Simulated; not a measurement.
# F6Cr2, r2SCAN: a self-consistent calculation at fixed positions

Program: an electronic-structure code (development build), plane waves with its own PAW datasets. The cell is a known structure type with other elements put in, at an estimated volume. It was generated, and needn't be a real material.

## Input

Lengths are in Å, energies in eV and positions fractional. Keys for the starting density, mixing and convergence are left out.

```yaml
crystal:
  lattice:
    - [5.61567, 0.0, 0.0]
    - [-2.372209, 4.584294, 0.0]
    - [-2.372209, 1.678378, 4.266006]
  atoms:
    - { symbol: F, position: [0.75, 0.62, 0.25], spin: 0.0 }
    - { symbol: F, position: [0.75, 0.88, 0.62], spin: 0.0 }
    - { symbol: F, position: [0.75, 0.25, 0.88], spin: 0.0 }
    - { symbol: F, position: [0.25, 0.38, 0.75], spin: 0.0 }
    - { symbol: F, position: [0.25, 0.12, 0.38], spin: 0.0 }
    - { symbol: F, position: [0.25, 0.75, 0.12], spin: 0.0 }
    - { symbol: Cr, position: [0.0, 0.0, 0.0], spin: 3.0 }
    - { symbol: Cr, position: [0.5, 0.5, 0.5], spin: 3.0 }
kpoints:
  mp_grid: { grid: [4, 4, 4], shift: [0.5, 0.0, 0.0] }
magnetization:
  spin_polarized: true
scf:
  occupations: { method: fermi_dirac }
hamiltonian:
  pseudopotentials: { kind: paw }
  xc: r2scan
basis:
  ecutwfc: 500
```

## Result

- Free energy: -11630.3038 eV per cell, -1453.7880 eV per atom (its zero depends on the PAW datasets)
- Energy extrapolated to zero smearing: -11630.3038 eV per cell
- Valence electrons: 70
- k-points at the start of the run: 32 (the crystal's symmetry wasn't imposed)
- Spin: collinear
- Total spin moment of the cell: about 6.0 μB

Electrons near each atom are the smooth valence density's integral over a sphere (radii in Å: F 0.96, Cr 1.40). The spheres may overlap, only waves up to 11 Å⁻¹ are summed, and the values aren't ionic charges. The spin moments are the program's own, from other spheres that don't overlap.

| Atom | Electrons | Spin moment, μB |
|---|---|---|
| F 1 | 6.72 | 0.01 |
| F 2 | 6.72 | 0.01 |
| F 3 | 6.72 | 0.01 |
| F 4 | 6.72 | 0.01 |
| F 5 | 6.72 | 0.01 |
| F 6 | 6.72 | 0.01 |
| Cr 7 | 13.23 | 2.54 |
| Cr 8 | 13.23 | 2.54 |

Long-wave Fourier components of the smooth valence density, as its integral over the cell times exp(-iG·r), in electrons:

| h k l | d, Å | Re | Im |
|---|---|---|---|
| 0 1 1 | 3.789 | 25.0 | 0.00 |
| 1 0 -1 | 3.789 | 25.0 | 0.00 |
| 1 -1 0 | 3.789 | 25.0 | 0.00 |
| 1 0 1 | 2.789 | 13.5 | 0.00 |
| 1 1 0 | 2.789 | 13.5 | 0.00 |
| 2 -1 -1 | 2.789 | 13.5 | 0.00 |
| 0 1 -1 | 2.581 | 2.27 | 0.00 |
| 1 -1 -2 | 2.581 | 2.27 | 0.00 |
| 1 -2 -1 | 2.581 | 2.27 | 0.00 |
| 2 0 0 | 2.380 | -12.6 | 0.00 |
| 0 1 2 | 2.269 | 22.2 | 0.00 |
| 1 -1 1 | 2.269 | -22.2 | 0.00 |
| 1 1 -1 | 2.269 | 22.2 | 0.00 |
| 0 2 1 | 2.269 | -22.2 | 0.00 |

This state isn't known to be the ground state.
